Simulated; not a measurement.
# Mg2Sb2Sr, r2SCAN: a self-consistent calculation at fixed positions

Program: an electronic-structure code (development build), plane waves with its own PAW datasets. The cell is strained, with displaced atoms. It was generated, and needn't be a real material.

## Input

Lengths are in Å, energies in eV and positions fractional. Keys for the starting density, mixing and convergence are left out.

```yaml
crystal:
  lattice:
    - [4.66143, -0.10163, 0.01217]
    - [-2.418729, 4.026586, 0.031991]
    - [0.020275, 0.073246, 7.658076]
  atoms:
    - { symbol: Mg, position: [0.346803, 0.746558, 0.647034] }
    - { symbol: Mg, position: [0.638315, 0.304701, 0.391248] }
    - { symbol: Sb, position: [0.320052, 0.609967, 0.2708] }
    - { symbol: Sb, position: [0.664521, 0.342984, 0.726497] }
    - { symbol: Sr, position: [0.048824, 0.021449, 0.004424] }
kpoints:
  mp_grid: { grid: [5, 5, 3], shift: [0.0, 0.0, 0.0] }
magnetization:
  spin_polarized: false
scf:
  occupations: { method: cold, width: 0.0198 }
  lower_state_search: "off"
hamiltonian:
  pseudopotentials: { kind: paw }
  xc: r2scan
basis:
  ecutwfc: 500
```

## Result

- Free energy: -20409.8721 eV per cell, -4081.9744 eV per atom (its zero depends on the PAW datasets)
- Energy extrapolated to zero smearing: -20409.8721 eV per cell
- Valence electrons: 60
- k-points at the start of the run: 38
- Spin: not polarised

Electrons near each atom are the smooth valence density's integral over a sphere (radii in Å: Mg 1.40, Sb 1.40, Sr 1.40). The spheres may overlap, only waves up to 11 Å⁻¹ are summed, and the values aren't ionic charges.

| Atom | Electrons |
|---|---|
| Mg 1 | 9.06 |
| Mg 2 | 9.04 |
| Sb 3 | 13.33 |
| Sb 4 | 13.46 |
| Sr 5 | 8.01 |

Long-wave Fourier components of the smooth valence density, as the integral over the cell of the density times exp(-iG·r), in electrons:

| h k l | d, Å | Re | Im |
|---|---|---|---|
| 0 0 1 | 7.657 | -8.03 | 1.23 |
| 1 -1 0 | 4.098 | -12.0 | -2.50 |
| 0 1 0 | 3.972 | -11.3 | -2.57 |
| 1 0 0 | 3.943 | -14.1 | -2.75 |
| 0 0 2 | 3.829 | -15.3 | -0.55 |
| 1 -1 -1 | 3.620 | 1.77 | 6.10 |
| 1 -1 1 | 3.606 | 24.5 | -3.04 |
| 0 1 1 | 3.554 | 13.7 | 4.24 |
| 1 0 1 | 3.527 | 3.71 | -3.87 |
| 0 1 -1 | 3.499 | 5.01 | -2.88 |
| 1 0 -1 | 3.485 | 21.9 | -1.10 |
| 1 -1 -2 | 2.804 | 5.13 | -5.93 |
| 1 -1 2 | 2.791 | 15.8 | -1.31 |
| 0 1 2 | 2.784 | 23.8 | -4.84 |

This state isn't known to be the ground state.
